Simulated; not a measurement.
# LuBi2O4Br, a composed functional: a self-consistent calculation at fixed positions

Program: an electronic-structure code (development build), plane waves with its own PAW datasets. The cell matches entry 1526531 of the Crystallography Open Database, at 1.001 times its volume per atom.

## Input

Lengths are in Å, energies in eV and positions fractional. Keys for the starting density, mixing and convergence are left out.

```yaml
crystal:
  lattice:
    - [3.842147, 0.0, 0.0]
    - [0.0, 3.842147, 0.0]
    - [0.0, 0.0, 9.123198]
  atoms:
    - { symbol: Lu, position: [0.0, 0.0, 0.0] }
    - { symbol: Bi, position: [0.5, 0.5, 0.7293] }
    - { symbol: Bi, position: [0.5, 0.5, 0.2707] }
    - { symbol: O, position: [0.5, 0.0, 0.854] }
    - { symbol: O, position: [0.0, 0.5, 0.854] }
    - { symbol: O, position: [0.5, 0.0, 0.146] }
    - { symbol: O, position: [0.0, 0.5, 0.146] }
    - { symbol: Br, position: [0.0, 0.0, 0.5] }
kpoints:
  mp_grid: { grid: [3, 3, 1], shift: [0, 0, 0] }
magnetization:
  spin_polarized: false
scf:
  occupations: { method: fermi_dirac }
hamiltonian:
  pseudopotentials: { kind: paw }
  xc: { exchange: pbe, correlation: pbe, exx: { coeff: 0.183 } }
basis:
  ecutwfc: 420
```

## Result

The hybrid ran on the mesh above. Its free energy and density were then corrected to a 5×5×2 mesh, by adding the change that a PBE run showed between the two meshes.

- Free energy: -44584.0730 eV per cell, -5573.0091 eV per atom (its zero depends on the PAW datasets)
- Valence electrons: 86
- k-points at the start of the run: 3
- Spin: not polarised

Electrons near each atom are the smooth valence density's integral over a sphere (radii in Å: Lu 1.40, Bi 1.40, O 0.95, Br 1.40). The spheres may overlap, only waves up to 11 Å⁻¹ are summed, and the values aren't ionic charges.

| Atom | Electrons |
|---|---|
| Lu 1 | 22.93 |
| Bi 2 | 12.72 |
| Bi 3 | 12.72 |
| O 4 | 5.74 |
| O 5 | 5.74 |
| O 6 | 5.74 |
| O 7 | 5.74 |
| Br 8 | 6.10 |

Long-wave Fourier components of the smooth valence density, as its integral over the cell times exp(-iG·r), in electrons:

| h k l | d, Å | Re | Im |
|---|---|---|---|
| 0 0 1 | 9.123 | 28.0 | 0.00 |
| 0 0 2 | 4.562 | -1.06 | 0.00 |
| 0 1 0 | 3.842 | 4.21 | 0.00 |
| 1 0 0 | 3.842 | 4.21 | 0.00 |
| 0 1 1 | 3.541 | 17.5 | 0.00 |
| 0 1 -1 | 3.541 | 17.5 | 0.00 |
| 1 0 1 | 3.541 | 17.5 | 0.00 |
| 1 0 -1 | 3.541 | 17.5 | 0.00 |
| 0 0 3 | 3.041 | 3.51 | 0.00 |
| 0 1 2 | 2.939 | 34.6 | 0.00 |
| 0 1 -2 | 2.939 | 34.6 | 0.00 |
| 1 0 2 | 2.939 | 34.6 | 0.00 |
| 1 0 -2 | 2.939 | 34.6 | 0.00 |
| 1 1 0 | 2.717 | 15.6 | 0.00 |

This state isn't known to be the ground state.
